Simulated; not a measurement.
# Se3Si4Hf4, a composed functional: a self-consistent calculation at fixed positions

Program: an electronic-structure code (development build), plane waves with its own PAW datasets. The cell is a crystal's, with a point defect. It was generated, and needn't be a real material.

## Input

Lengths are in Å, energies in eV and positions fractional. Keys for the starting density, mixing and convergence are left out.

```yaml
crystal:
  lattice:
    - [7.223582, 0.020302, 0.033142]
    - [0.010151, 3.5566, 0.041977]
    - [3.648616, 0.103434, 7.993638]
  atoms:
    - { symbol: Se, position: [0.198269, 0.449543, 0.62078] }
    - { symbol: Se, position: [0.013184, 0.011112, 0.382891] }
    - { symbol: Se, position: [0.533621, 0.938473, 0.388246] }
    - { symbol: Si, position: [0.046829, 0.022454, 0.979749] }
    - { symbol: Si, position: [0.482367, 0.978568, 0.966037] }
    - { symbol: Si, position: [0.227252, 0.493447, 0.987067] }
    - { symbol: Si, position: [0.748353, 0.532931, 0.997042] }
    - { symbol: Hf, position: [0.389104, 0.429532, 0.298646] }
    - { symbol: Hf, position: [0.882217, 0.520437, 0.251951] }
    - { symbol: Hf, position: [0.384935, 0.00784, 0.717285] }
    - { symbol: Hf, position: [0.862257, 0.955584, 0.742092] }
kpoints:
  mp_grid: { grid: [3, 5, 3], shift: [0.0, 0.0, 0.0] }
magnetization:
  spin_polarized: false
scf:
  occupations: { method: fermi_dirac }
  lower_state_search: "off"
hamiltonian:
  pseudopotentials: { kind: paw }
  xc: { exchange: { slater: 0.77, pbe: 0.23 }, correlation: pbe }
basis:
  ecutwfc: 420
```

## Result

- Free energy: -80417.2296 eV per cell, -7310.6572 eV per atom (its zero depends on the PAW datasets)
- Energy extrapolated to zero smearing: -80417.1558 eV per cell
- Valence electrons: 168
- k-points at the start of the run: 23
- Spin: not polarised

Electrons near each atom are the smooth valence density's integral over a sphere (radii in Å: Se 1.40, Si 1.40, Hf 1.40). The spheres may overlap, only waves up to 11 Å⁻¹ are summed, and the values aren't ionic charges.

| Atom | Electrons |
|---|---|
| Se 1 | 15.41 |
| Se 2 | 15.25 |
| Se 3 | 15.60 |
| Si 4 | 3.87 |
| Si 5 | 3.48 |
| Si 6 | 3.91 |
| Si 7 | 3.45 |
| Hf 8 | 24.29 |
| Hf 9 | 24.24 |
| Hf 10 | 24.30 |
| Hf 11 | 23.98 |

Long-wave Fourier components of the smooth valence density, as its integral over the cell times exp(-iG·r), in electrons:

| h k l | d, Å | Re | Im |
|---|---|---|---|
| 0 0 1 | 7.975 | -33.8 | -7.33 |
| 1 0 1 | 6.603 | 15.0 | 14.2 |
| 1 0 0 | 6.558 | 2.17 | -10.0 |
| 1 0 2 | 4.301 | -11.6 | -15.4 |
| 1 0 -1 | 4.263 | -4.23 | 12.6 |
| 0 0 2 | 3.988 | -64.2 | 16.2 |
| 2 0 1 | 3.612 | -11.8 | -28.7 |
| 0 1 0 | 3.556 | 12.9 | -1.22 |
| 2 0 2 | 3.301 | -3.70 | -37.5 |
| 2 0 0 | 3.279 | 16.7 | 58.2 |
| 0 1 1 | 3.276 | -12.7 | 50.2 |
| 0 1 -1 | 3.220 | -3.42 | -44.9 |
| 1 1 1 | 3.150 | -3.62 | -11.7 |
| 1 -1 0 | 3.132 | 9.85 | 5.32 |

This state isn't known to be the ground state.
